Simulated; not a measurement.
# Be4Co6B2, PBE: a self-consistent calculation at fixed positions

Program: an electronic-structure code (development build), plane waves with its own PAW datasets. The cell is a slab in vacuum. It was generated, and needn't be a real material.

## Input

Lengths are in Å, energies in eV and positions fractional. Keys for the starting density, mixing and convergence are left out.

```yaml
crystal:
  lattice:
    - [6.85401, 0.0, 0.0]
    - [-0.261989, 4.160005, 0.0]
    - [0.0, 0.0, 12.226633]
  atoms:
    - { symbol: Be, position: [0.067459, 0.741547, 0.045174] }
    - { symbol: Be, position: [0.576896, 0.740816, 0.24216] }
    - { symbol: Be, position: [0.444618, 0.753253, 0.048413] }
    - { symbol: Be, position: [0.946222, 0.744778, 0.243884] }
    - { symbol: Co, position: [0.260709, 0.249938, 0.243063] }
    - { symbol: Co, position: [0.762729, 0.006077, 0.196033] }
    - { symbol: Co, position: [0.253343, 0.997005, 0.101088] }
    - { symbol: Co, position: [0.74987, 0.239976, 0.049815] }
    - { symbol: Co, position: [0.247533, 0.488784, 0.0943] }
    - { symbol: Co, position: [0.756288, 0.499758, 0.191619] }
    - { symbol: B, position: [0.00566, 0.249183, 0.148978] }
    - { symbol: B, position: [0.504771, 0.237425, 0.147396] }
kpoints:
  mp_grid: { grid: [3, 4, 1], shift: [0.0, 0.0, 0.0] }
magnetization:
  spin_polarized: false
scf:
  occupations: { method: fermi_dirac }
  lower_state_search: "off"
hamiltonian:
  pseudopotentials: { kind: paw }
  xc: pbe
basis:
  ecutwfc: 420
```

## Result

- Free energy: -31420.2562 eV per cell, -2618.3547 eV per atom (its zero depends on the PAW datasets)
- Energy extrapolated to zero smearing: -31420.0117 eV per cell
- Valence electrons: 116
- k-points at the start of the run: 7
- Spin: not polarised

Electrons near each atom are the smooth valence density's integral over a sphere (radii in Å: Be 1.31, Co 1.39, B 1.15). The spheres may overlap, only waves up to 11 Å⁻¹ are summed, and the values aren't ionic charges.

| Atom | Electrons |
|---|---|
| Be 1 | 3.28 |
| Be 2 | 3.51 |
| Be 3 | 2.99 |
| Be 4 | 3.29 |
| Co 5 | 17.19 |
| Co 6 | 18.37 |
| Co 7 | 18.34 |
| Co 8 | 17.20 |
| Co 9 | 18.26 |
| Co 10 | 18.37 |
| B 11 | 3.03 |
| B 12 | 3.00 |

Long-wave Fourier components of the smooth valence density, as its integral over the cell times exp(-iG·r), in electrons:

| h k l | d, Å | Re | Im |
|---|---|---|---|
| 0 0 1 | 12.227 | 62.4 | -81.5 |
| 1 0 0 | 6.840 | 0.78 | 0.04 |
| 0 0 2 | 6.113 | -18.2 | -67.3 |
| 1 0 1 | 5.970 | 2.04 | -2.62 |
| 1 0 -1 | 5.970 | -1.15 | -1.19 |
| 1 0 2 | 4.558 | -2.31 | -8.59 |
| 1 0 -2 | 4.558 | 1.30 | -6.85 |
| 0 1 0 | 4.160 | 0.96 | -29.7 |
| 0 0 3 | 4.075 | -29.0 | -11.9 |
| 0 1 1 | 3.938 | -19.6 | -16.0 |
| 0 1 -1 | 3.938 | 20.0 | -14.1 |
| 1 -1 0 | 3.658 | 0.09 | -0.14 |
| 1 -1 1 | 3.504 | -13.7 | -8.99 |
| 1 -1 -1 | 3.504 | -11.6 | 10.5 |

This state isn't known to be the ground state.
